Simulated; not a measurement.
# Ni3Se2Pb2, HSE06: a self-consistent calculation at fixed positions

Program: an electronic-structure code (development build), plane waves with its own PAW datasets. The cell matches entry 8104159 of the Crystallography Open Database, at 1.037 times its volume per atom.

## Input

Lengths are in Å, energies in eV and positions fractional. Keys for the starting density, mixing and convergence are left out.

```yaml
crystal:
  lattice:
    - [2.84225, 4.922917, 0.0]
    - [-2.84225, 4.922917, 0.0]
    - [0.0, -3.281945, 4.819483]
  atoms:
    - { symbol: Ni, position: [0.0, 0.0, 0.5] }
    - { symbol: Ni, position: [0.5, 0.0, 0.5] }
    - { symbol: Ni, position: [0.0, 0.5, 0.5] }
    - { symbol: Se, position: [0.2809, 0.2809, 0.8427] }
    - { symbol: Se, position: [0.7191, 0.7191, 0.1573] }
    - { symbol: Pb, position: [0.5, 0.5, 0.5] }
    - { symbol: Pb, position: [0.0, 0.0, 0.0] }
kpoints:
  mp_grid: { grid: [2, 2, 2], shift: [0, 0, 0] }
magnetization:
  spin_polarized: false
scf:
  occupations: { method: gaussian, width: 0.2268 }
hamiltonian:
  pseudopotentials: { kind: paw }
  xc: hse06
basis:
  ecutwfc: 420
```

## Result

The hybrid ran on the mesh above. Its free energy and density were then corrected to a 4×4×4 mesh, by adding the change that a PBE run showed between the two meshes.

- Free energy: -52276.3638 eV per cell, -7468.0520 eV per atom (its zero depends on the PAW datasets)
- Valence electrons: 114
- k-points at the start of the run: 4
- Spin: not polarised

Electrons near each atom are the smooth valence density's integral over a sphere (radii in Å: Ni 1.38, Se 1.40, Pb 1.40). The spheres may overlap, only waves up to 11 Å⁻¹ are summed, and the values aren't ionic charges.

| Atom | Electrons |
|---|---|
| Ni 1 | 17.72 |
| Ni 2 | 17.72 |
| Ni 3 | 17.72 |
| Se 4 | 15.19 |
| Se 5 | 15.19 |
| Pb 6 | 11.91 |
| Pb 7 | 11.84 |

Long-wave Fourier components of the smooth valence density, as its integral over the cell times exp(-iG·r), in electrons:

| h k l | d, Å | Re | Im |
|---|---|---|---|
| 0 0 1 | 4.819 | -33.3 | 0.00 |
| 1 0 0 | 4.660 | 10.8 | 0.00 |
| 0 1 0 | 4.660 | 10.8 | 0.00 |
| 1 1 -1 | 4.660 | 10.8 | 0.00 |
| 1 0 -1 | 4.069 | -19.8 | 0.00 |
| 0 1 -1 | 4.069 | -19.8 | 0.00 |
| 1 1 0 | 4.069 | -19.8 | 0.00 |
| 0 1 1 | 2.914 | 16.1 | 0.00 |
| 1 0 1 | 2.914 | 16.1 | 0.00 |
| 1 1 -2 | 2.914 | 16.1 | 0.00 |
| 1 -1 0 | 2.842 | 21.6 | 0.00 |
| 2 1 -1 | 2.842 | 21.6 | 0.00 |
| 1 2 -1 | 2.842 | 21.6 | 0.00 |
| 0 1 -2 | 2.493 | -3.52 | 0.00 |

This state isn't known to be the ground state.
